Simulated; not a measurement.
# Ta2O5, r2SCAN0: a self-consistent calculation at fixed positions

Program: an electronic-structure code (development build), plane waves with its own PAW datasets. The cell is strained, with displaced atoms. It was generated, and needn't be a real material.

## Input

Lengths are in Å, energies in eV and positions fractional. Keys for the starting density, mixing and convergence are left out.

```yaml
crystal:
  lattice:
    - [2.57198879, 2.314869, 0.0014478]
    - [2.57436484, -2.31751106, 0.00026283]
    - [1.7988124, -0.00232663, -5.49571523]
  atoms:
    - { symbol: Ta, position: [0.20430405, 0.22048738, 0.72560802] }
    - { symbol: Ta, position: [0.77478047, 0.78002476, 0.26224231] }
    - { symbol: O, position: [0.37468643, 0.02011051, 0.05626352] }
    - { symbol: O, position: [0.96214877, 0.63388214, 0.92772101] }
    - { symbol: O, position: [0.77843002, 0.41372553, 0.67526545] }
    - { symbol: O, position: [0.58952724, 0.2234921, 0.3217562] }
    - { symbol: O, position: [0.2058682, 0.77964537, 0.49040496] }
kpoints:
  mp_grid: { grid: [4, 4, 2], shift: [0, 0, 0] }
magnetization:
  spin_polarized: false
scf:
  occupations: { method: fermi_dirac, width: 0.0749 }
hamiltonian:
  pseudopotentials: { kind: paw }
  xc: r2scan0
basis:
  ecutwfc: 500
```

## Result

The hybrid ran on the mesh above. Its free energy and density were then corrected to a 5×5×4 mesh, by adding the change that an r2SCAN run showed between the two meshes.

- Free energy: -22721.1293 eV per cell, -3245.8756 eV per atom (its zero depends on the PAW datasets)
- Valence electrons: 56
- k-points at the start of the run: 20
- Spin: not polarised

Electrons near each atom are the smooth valence density's integral over a sphere (radii in Å: Ta 1.40, O 0.95). The spheres may overlap, only waves up to 11 Å⁻¹ are summed, and the values aren't ionic charges.

| Atom | Electrons |
|---|---|
| Ta 1 | 12.39 |
| Ta 2 | 12.20 |
| O 3 | 5.86 |
| O 4 | 5.87 |
| O 5 | 6.20 |
| O 6 | 6.13 |
| O 7 | 5.94 |

Long-wave Fourier components of the smooth valence density, as its integral over the cell times exp(-iG·r), in electrons:

| h k l | d, Å | Re | Im |
|---|---|---|---|
| 0 0 1 | 5.496 | -2.43 | 0.04 |
| 0 1 0 | 3.365 | 1.80 | 0.50 |
| 1 0 0 | 3.362 | 2.49 | 0.55 |
| 0 1 1 | 3.190 | 11.6 | -5.75 |
| 1 0 1 | 3.186 | 9.98 | 7.94 |
| 0 0 2 | 2.748 | -6.14 | 0.17 |
| 0 1 -1 | 2.630 | -5.96 | 7.98 |
| 1 0 -1 | 2.629 | -6.64 | -7.65 |
| 1 1 1 | 2.548 | -1.39 | -0.76 |
| 1 1 0 | 2.446 | -8.43 | -0.45 |
| 0 1 2 | 2.394 | -2.13 | 7.31 |
| 1 0 2 | 2.392 | -1.94 | -7.74 |
| 1 -1 0 | 2.316 | -3.25 | -12.8 |
| 1 1 2 | 2.197 | -3.56 | 0.79 |

This state isn't known to be the ground state.
